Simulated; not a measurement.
# Sr2Pb2, PBE: a self-consistent calculation at fixed positions

Program: an electronic-structure code (development build), plane waves with its own PAW datasets. The cell is a crystal's, with a point defect. It was generated, and needn't be a real material.

## Input

Lengths are in Å, energies in eV and positions fractional. Keys for the starting density, mixing and convergence are left out.

```yaml
crystal:
  lattice:
    - [4.912113, 0.014701, -0.020902]
    - [2.438142, -5.993948, 0.034718]
    - [0.019361, 0.034333, -4.572933]
  atoms:
    - { symbol: Sr, position: [0.415096, 0.170604, 0.74733] }
    - { symbol: Pb, position: [0.608436, 0.832163, 0.262466] }
    - { symbol: Sr, position: [0.123211, 0.728111, 0.756137] }
    - { symbol: Pb, position: [0.862574, 0.271644, 0.2289] }
kpoints:
  mp_grid: { grid: [4, 3, 4], shift: [0.5, 0.0, 0.0] }
magnetization:
  spin_polarized: false
scf:
  occupations: { method: gaussian, width: 0.0126 }
  lower_state_search: "off"
hamiltonian:
  pseudopotentials: { kind: paw }
  xc: pbe
basis:
  ecutwfc: 420
```

## Result

- Free energy: -30901.6613 eV per cell, -7725.4153 eV per atom (its zero depends on the PAW datasets)
- Energy extrapolated to zero smearing: -30901.6611 eV per cell
- Valence electrons: 48
- k-points at the start of the run: 24
- Spin: not polarised

Electrons near each atom are the smooth valence density's integral over a sphere (radii in Å: Sr 1.40, Pb 1.40). The spheres may overlap, only waves up to 11 Å⁻¹ are summed, and the values aren't ionic charges.

| Atom | Electrons |
|---|---|
| Sr 1 | 8.16 |
| Pb 2 | 12.18 |
| Sr 3 | 8.05 |
| Pb 4 | 12.04 |

Long-wave Fourier components of the smooth valence density, as its integral over the cell times exp(-iG·r), in electrons:

| h k l | d, Å | Re | Im |
|---|---|---|---|
| 0 1 0 | 6.001 | 6.96 | -0.54 |
| 0 0 1 | 4.572 | 0.71 | -7.36 |
| 1 0 0 | 4.555 | -2.39 | 6.52 |
| 1 1 0 | 4.537 | -4.64 | -2.83 |
| 0 1 -1 | 3.663 | 1.08 | -0.25 |
| 0 1 1 | 3.611 | -2.23 | -2.71 |
| 1 0 1 | 3.249 | 18.5 | 0.61 |
| 1 1 1 | 3.224 | -13.8 | 0.37 |
| 1 1 -1 | 3.217 | 16.7 | -1.27 |
| 1 0 -1 | 3.206 | -15.5 | 0.01 |
| 1 -1 0 | 3.111 | -8.90 | 4.15 |
| 1 2 0 | 3.093 | -11.5 | -4.91 |
| 0 2 0 | 3.000 | -18.1 | 3.34 |
| 1 -1 1 | 2.593 | 14.8 | 1.25 |

This state isn't known to be the ground state.
